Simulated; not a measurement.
# HfK2F6, HSE06: a self-consistent calculation at fixed positions

Program: an electronic-structure code (development build), plane waves with its own PAW datasets. The cell is a known structure type with other elements put in, at an estimated volume. It was generated, and needn't be a real material.

## Input

Lengths are in Å, energies in eV and positions fractional. Keys for the starting density, mixing and convergence are left out.

```yaml
crystal:
  lattice:
    - [3.119873, 5.403777, 0.0]
    - [-3.119873, 5.403777, 0.0]
    - [0.0, 0.0, 4.882431]
  atoms:
    - { symbol: Hf, position: [0.0, 0.0, 0.0] }
    - { symbol: K, position: [0.3333, 0.3334, 0.692] }
    - { symbol: K, position: [0.6667, 0.6666, 0.308] }
    - { symbol: F, position: [0.16, 0.68, 0.198] }
    - { symbol: F, position: [0.16, 0.16, 0.198] }
    - { symbol: F, position: [0.68, 0.16, 0.198] }
    - { symbol: F, position: [0.84, 0.32, 0.802] }
    - { symbol: F, position: [0.32, 0.84, 0.802] }
    - { symbol: F, position: [0.84, 0.84, 0.802] }
kpoints:
  mp_grid: { grid: [2, 2, 2], shift: [0, 0, 0] }
magnetization:
  spin_polarized: false
scf:
  occupations: { method: fermi_dirac }
hamiltonian:
  pseudopotentials: { kind: paw }
  xc: hse06
basis:
  ecutwfc: 420
```

## Result

The hybrid ran on the mesh above. Its free energy and density were then corrected to a 4×4×4 mesh, by adding the change that a PBE run showed between the two meshes.

- Free energy: -23661.9407 eV per cell, -2629.1045 eV per atom (its zero depends on the PAW datasets)
- Valence electrons: 86
- k-points at the start of the run: 6
- Spin: not polarised

Electrons near each atom are the smooth valence density's integral over a sphere (radii in Å: Hf 1.40, K 1.40, F 0.96). The spheres may overlap, only waves up to 11 Å⁻¹ are summed, and the values aren't ionic charges.

| Atom | Electrons |
|---|---|
| Hf 1 | 24.66 |
| K 2 | 7.78 |
| K 3 | 7.78 |
| F 4 | 6.78 |
| F 5 | 6.78 |
| F 6 | 6.78 |
| F 7 | 6.78 |
| F 8 | 6.78 |
| F 9 | 6.78 |

Long-wave Fourier components of the smooth valence density, as the integral over the cell of the density times exp(-iG·r), in electrons:

| h k l | d, Å | Re | Im |
|---|---|---|---|
| 0 1 0 | 5.404 | 23.5 | 0.00 |
| 1 1 0 | 5.404 | 23.5 | 0.00 |
| 1 0 0 | 5.404 | 23.5 | 0.00 |
| 0 0 1 | 4.882 | 29.2 | 0.00 |
| 0 1 1 | 3.623 | 24.2 | 0.00 |
| 0 1 -1 | 3.623 | 23.3 | 0.00 |
| 1 0 1 | 3.623 | 24.2 | 0.00 |
| 1 0 -1 | 3.623 | 23.3 | 0.00 |
| 1 1 1 | 3.623 | 23.3 | 0.00 |
| 1 1 -1 | 3.623 | 24.2 | 0.00 |
| 1 2 0 | 3.120 | 17.0 | 0.00 |
| 1 -1 0 | 3.120 | 17.0 | 0.00 |
| 2 1 0 | 3.120 | 17.0 | 0.00 |
| 0 2 0 | 2.702 | -4.04 | 0.00 |

This state isn't known to be the ground state.
